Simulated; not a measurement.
# N8, a composed functional: a self-consistent calculation at fixed positions

Program: an electronic-structure code (development build), plane waves with its own PAW datasets. The cell matches entry 9008571 of the Crystallography Open Database, at 1.000 times its volume per atom.

## Input

Lengths are in Å, energies in eV and positions fractional. Keys for the starting density, mixing and convergence are left out.

```yaml
crystal:
  lattice:
    - [5.644, 0.0, 0.0]
    - [0.0, 5.644, 0.0]
    - [0.0, 0.0, 5.644]
  atoms:
    - { symbol: "N", position: [0.054, 0.054, 0.054] }
    - { symbol: "N", position: [0.446, 0.946, 0.554] }
    - { symbol: "N", position: [0.554, 0.446, 0.946] }
    - { symbol: "N", position: [0.946, 0.554, 0.446] }
    - { symbol: "N", position: [0.946, 0.946, 0.946] }
    - { symbol: "N", position: [0.554, 0.054, 0.446] }
    - { symbol: "N", position: [0.446, 0.554, 0.054] }
    - { symbol: "N", position: [0.054, 0.446, 0.554] }
kpoints:
  mp_grid: { grid: [3, 3, 3], shift: [0.0, 0.0, 0.0] }
magnetization:
  spin_polarized: false
scf:
  occupations: { method: fermi_dirac, width: 0.0104 }
  lower_state_search: "off"
hamiltonian:
  pseudopotentials: { kind: paw }
  xc: { exchange: { b88: 0.78, rpw86: 0.22 }, correlation: vwn5 }
basis:
  ecutwfc: 420
```

## Result

- Free energy: -3139.8904 eV per cell, -392.4863 eV per atom (its zero depends on the PAW datasets)
- Energy extrapolated to zero smearing: -3139.8904 eV per cell
- Valence electrons: 40
- k-points at the start of the run: 4
- Spin: not polarised

Electrons near each atom are the smooth valence density's integral over a sphere (radii in Å: N 1.02). The spheres may overlap, only waves up to 11 Å⁻¹ are summed, and the values aren't ionic charges.

| Atom | Electrons |
|---|---|
| N 1 | 5.71 |
| N 2 | 5.71 |
| N 3 | 5.71 |
| N 4 | 5.71 |
| N 5 | 5.71 |
| N 6 | 5.71 |
| N 7 | 5.71 |
| N 8 | 5.71 |

Long-wave Fourier components of the smooth valence density, as its integral over the cell times exp(-iG·r), in electrons:

| h k l | d, Å | Re | Im |
|---|---|---|---|
| 1 1 1 | 3.259 | 23.1 | 0.00 |
| 1 1 -1 | 3.259 | 23.1 | 0.00 |
| 1 -1 1 | 3.259 | 23.1 | 0.00 |
| 1 -1 -1 | 3.259 | 23.1 | 0.00 |
| 0 0 2 | 2.822 | 19.0 | 0.00 |
| 0 2 0 | 2.822 | 19.0 | 0.00 |
| 2 0 0 | 2.822 | 19.0 | 0.00 |
| 0 2 1 | 2.524 | -5.03 | 0.00 |
| 0 2 -1 | 2.524 | 5.03 | 0.00 |
| 1 0 2 | 2.524 | -5.03 | 0.00 |
| 1 0 -2 | 2.524 | 5.03 | 0.00 |
| 2 1 0 | 2.524 | -5.03 | 0.00 |
| 2 -1 0 | 2.524 | 5.03 | 0.00 |
| 1 1 2 | 2.304 | -4.16 | 0.00 |

This state isn't known to be the ground state.
